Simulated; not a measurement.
# NiSnF6, r2SCAN: a self-consistent calculation at fixed positions

Program: an electronic-structure code (development build), plane waves with its own PAW datasets. The cell matches entry 1537436 of the Crystallography Open Database, at 1.048 times its volume per atom.

## Input

Lengths are in Å, energies in eV and positions fractional. Keys for the starting density, mixing and convergence are left out.

```yaml
crystal:
  lattice:
    - [2.6163326, 1.51053597, 4.65949944]
    - [-2.6163326, 1.51053597, 4.65949944]
    - [0.0, -3.02108209, 4.65949944]
  atoms:
    - { symbol: Ni, position: [0.5, 0.5, 0.5] }
    - { symbol: Sn, position: [0.0, 0.0, 0.0] }
    - { symbol: F, position: [0.421, 0.809, 0.019] }
    - { symbol: F, position: [0.019, 0.421, 0.809] }
    - { symbol: F, position: [0.809, 0.019, 0.421] }
    - { symbol: F, position: [0.579, 0.191, 0.981] }
    - { symbol: F, position: [0.981, 0.579, 0.191] }
    - { symbol: F, position: [0.191, 0.981, 0.579] }
kpoints:
  mp_grid: { grid: [4, 4, 4], shift: [0.0, 0.0, 0.0] }
magnetization:
  spin_polarized: true
scf:
  occupations: { method: fermi_dirac }
hamiltonian:
  pseudopotentials: { kind: paw }
  xc: r2scan
basis:
  ecutwfc: 500
```

## Result

- Free energy: -16742.8254 eV per cell, -2092.8532 eV per atom (its zero depends on the PAW datasets)
- Energy extrapolated to zero smearing: -16742.8254 eV per cell
- Valence electrons: 74
- k-points at the start of the run: 14
- Spin: collinear
- Total spin moment of the cell: about 2.0 μB

Electrons near each atom are the smooth valence density's integral over a sphere (radii in Å: Ni 1.38, Sn 1.40, F 0.96). The spheres may overlap, only waves up to 11 Å⁻¹ are summed, and the values aren't ionic charges. The spin moments are the program's own, from other spheres that don't overlap.

| Atom | Electrons | Spin moment, μB |
|---|---|---|
| Ni 1 | 16.34 | 1.81 |
| Sn 2 | 12.70 | 0.00 |
| F 3 | 6.71 | 0.03 |
| F 4 | 6.71 | 0.03 |
| F 5 | 6.71 | 0.03 |
| F 6 | 6.71 | 0.03 |
| F 7 | 6.71 | 0.03 |
| F 8 | 6.71 | 0.03 |

Long-wave Fourier components of the smooth valence density, as its integral over the cell times exp(-iG·r), in electrons:

| h k l | d, Å | Re | Im |
|---|---|---|---|
| 1 1 1 | 4.660 | -4.69 | 0.00 |
| 0 0 1 | 4.311 | 1.00 | 0.00 |
| 0 1 0 | 4.311 | 1.00 | 0.00 |
| 1 0 0 | 4.311 | 1.00 | 0.00 |
| 0 1 1 | 3.802 | 19.7 | 0.00 |
| 1 0 1 | 3.802 | 19.7 | 0.00 |
| 1 1 0 | 3.802 | 19.7 | 0.00 |
| 1 1 2 | 2.767 | 23.8 | 0.00 |
| 1 2 1 | 2.767 | 23.8 | 0.00 |
| 2 1 1 | 2.767 | 23.8 | 0.00 |
| 0 1 -1 | 2.616 | 6.19 | 0.00 |
| 1 0 -1 | 2.616 | 6.19 | 0.00 |
| 1 -1 0 | 2.616 | 6.19 | 0.00 |
| 1 2 2 | 2.379 | -9.90 | 0.00 |

This state isn't known to be the ground state.
